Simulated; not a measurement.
# Pb2Co2O6, PBE +U: a self-consistent calculation at fixed positions

Program: an electronic-structure code (development build), plane waves with its own PAW datasets. The cell is a known structure type with other elements put in, at an estimated volume. It was generated, and needn't be a real material.

## Input

Lengths are in Å, energies in eV and positions fractional. Keys for the starting density, mixing and convergence are left out.

```yaml
crystal:
  lattice:
    - [3.824645, 3.824645, 0.0]
    - [3.824645, -3.824645, 0.0]
    - [0.0, 0.0, 3.918334]
  atoms:
    - { symbol: Pb, position: [0.0, 0.0, 0.0] }
    - { symbol: Pb, position: [0.5, 0.5, 0.0] }
    - { symbol: Co, position: [0.0, 0.5, 0.525], spin: 3.0 }
    - { symbol: Co, position: [0.5, 0.0, 0.525], spin: -3.0 }
    - { symbol: O, position: [0.0, 0.5, 0.072] }
    - { symbol: O, position: [0.5, 0.0, 0.072] }
    - { symbol: O, position: [0.25, 0.25, 0.572] }
    - { symbol: O, position: [0.75, 0.75, 0.572] }
    - { symbol: O, position: [0.25, 0.75, 0.572] }
    - { symbol: O, position: [0.75, 0.25, 0.572] }
kpoints:
  mp_grid: { grid: [4, 4, 5], shift: [0.5, 0.5, 0.5] }
magnetization:
  spin_polarized: true
scf:
  occupations: { method: fermi_dirac }
hamiltonian:
  pseudopotentials: { kind: paw }
  xc: pbe
  hubbard:
    sites: [{ species: Co, l: d, u_eff: 5.77 }]
    projectors: all-electron-ortho-atomic
basis:
  ecutwfc: 420
```

## Result

- Free energy: -37456.5566 eV per cell, -3745.6557 eV per atom (its zero depends on the PAW datasets)
- Energy extrapolated to zero smearing: -37456.4736 eV per cell
- Valence electrons: 98
- k-points at the start of the run: 40 (the crystal's symmetry wasn't imposed)
- Spin: collinear
- Total spin moment of the cell: about 3.4 μB

Electrons near each atom are the smooth valence density's integral over a sphere (radii in Å: Pb 1.40, Co 1.39, O 0.95). The spheres may overlap, only waves up to 11 Å⁻¹ are summed, and the values aren't ionic charges. The spin moments are the program's own, from other spheres that don't overlap.

| Atom | Electrons | Spin moment, μB |
|---|---|---|
| Pb 1 | 11.75 | -0.03 |
| Pb 2 | 11.72 | 0.00 |
| Co 3 | 17.71 | 1.93 |
| Co 4 | 17.71 | 1.93 |
| O 5 | 5.64 | -0.11 |
| O 6 | 5.64 | -0.11 |
| O 7 | 5.63 | -0.15 |
| O 8 | 5.63 | -0.15 |
| O 9 | 5.63 | -0.14 |
| O 10 | 5.63 | -0.15 |

Long-wave Fourier components of the smooth valence density, as the integral over the cell of the density times exp(-iG·r), in electrons:

| h k l | d, Å | Re | Im |
|---|---|---|---|
| 0 0 1 | 3.918 | -17.9 | 8.70 |
| 1 1 0 | 3.825 | -19.2 | 0.00 |
| 1 -1 0 | 3.825 | -19.2 | 0.00 |
| 0 1 1 | 3.173 | 0.03 | -0.01 |
| 1 0 -1 | 3.173 | 0.03 | 0.01 |
| 1 1 1 | 2.737 | 29.2 | -0.01 |
| 1 1 -1 | 2.737 | 29.2 | 0.01 |
| 1 -1 1 | 2.737 | 29.2 | 0.00 |
| 1 -1 -1 | 2.737 | 29.3 | 0.02 |
| 0 2 0 | 2.704 | 28.4 | 0.00 |
| 2 0 0 | 2.704 | 28.4 | 0.00 |
| 1 2 0 | 2.419 | 0.07 | 0.00 |
| 1 -2 0 | 2.419 | 0.07 | 0.00 |
| 2 1 0 | 2.419 | 0.07 | 0.00 |

This state isn't known to be the ground state.
